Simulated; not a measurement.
# MgPr, PBE: a self-consistent calculation at fixed positions

Program: an electronic-structure code (development build), plane waves with its own PAW datasets. The cell matches entry 1523862 of the Crystallography Open Database, at 0.966 times its volume per atom.

## Input

Lengths are in Å, energies in eV and positions fractional. Keys for the starting density, mixing and convergence are left out.

```yaml
crystal:
  lattice:
    - [3.853529, 0.0, 0.0]
    - [0.0, 3.853529, 0.0]
    - [0.0, 0.0, 3.853529]
  atoms:
    - { symbol: Mg, position: [0.0, 0.0, 0.0] }
    - { symbol: Pr, position: [0.5, 0.5, 0.5] }
kpoints:
  mp_grid: { grid: [5, 5, 5], shift: [0.5, 0.5, 0.5] }
magnetization:
  spin_polarized: false
scf:
  occupations: { method: fermi_dirac }
  lower_state_search: "off"
hamiltonian:
  pseudopotentials: { kind: paw }
  xc: pbe
basis:
  ecutwfc: 420
```

## Result

- Free energy: -8857.8354 eV per cell, -4428.9177 eV per atom (its zero depends on the PAW datasets)
- Energy extrapolated to zero smearing: -8857.5967 eV per cell
- Valence electrons: 23
- k-points at the start of the run: 10
- Spin: not polarised

Electrons near each atom are the smooth valence density's integral over a sphere (radii in Å: Mg 1.40, Pr 1.40). The spheres may overlap, only waves up to 11 Å⁻¹ are summed, and the values aren't ionic charges.

| Atom | Electrons |
|---|---|
| Mg 1 | 8.97 |
| Pr 2 | 10.40 |

Long-wave Fourier components of the smooth valence density, as its integral over the cell times exp(-iG·r), in electrons:

| h k l | d, Å | Re | Im |
|---|---|---|---|
| 0 0 1 | 3.853 | 0.41 | 0.00 |
| 0 1 0 | 3.853 | 0.41 | 0.00 |
| 1 0 0 | 3.853 | 0.41 | 0.00 |
| 0 1 1 | 2.725 | 11.6 | 0.00 |
| 0 1 -1 | 2.725 | 11.6 | 0.00 |
| 1 0 1 | 2.725 | 11.6 | 0.00 |
| 1 0 -1 | 2.725 | 11.6 | 0.00 |
| 1 1 0 | 2.725 | 11.6 | 0.00 |
| 1 -1 0 | 2.725 | 11.6 | 0.00 |
| 1 1 1 | 2.225 | 2.75 | 0.00 |
| 1 1 -1 | 2.225 | 2.75 | 0.00 |
| 1 -1 1 | 2.225 | 2.75 | 0.00 |
| 1 -1 -1 | 2.225 | 2.75 | 0.00 |
| 0 0 2 | 1.927 | 7.85 | 0.00 |

This state isn't known to be the ground state.
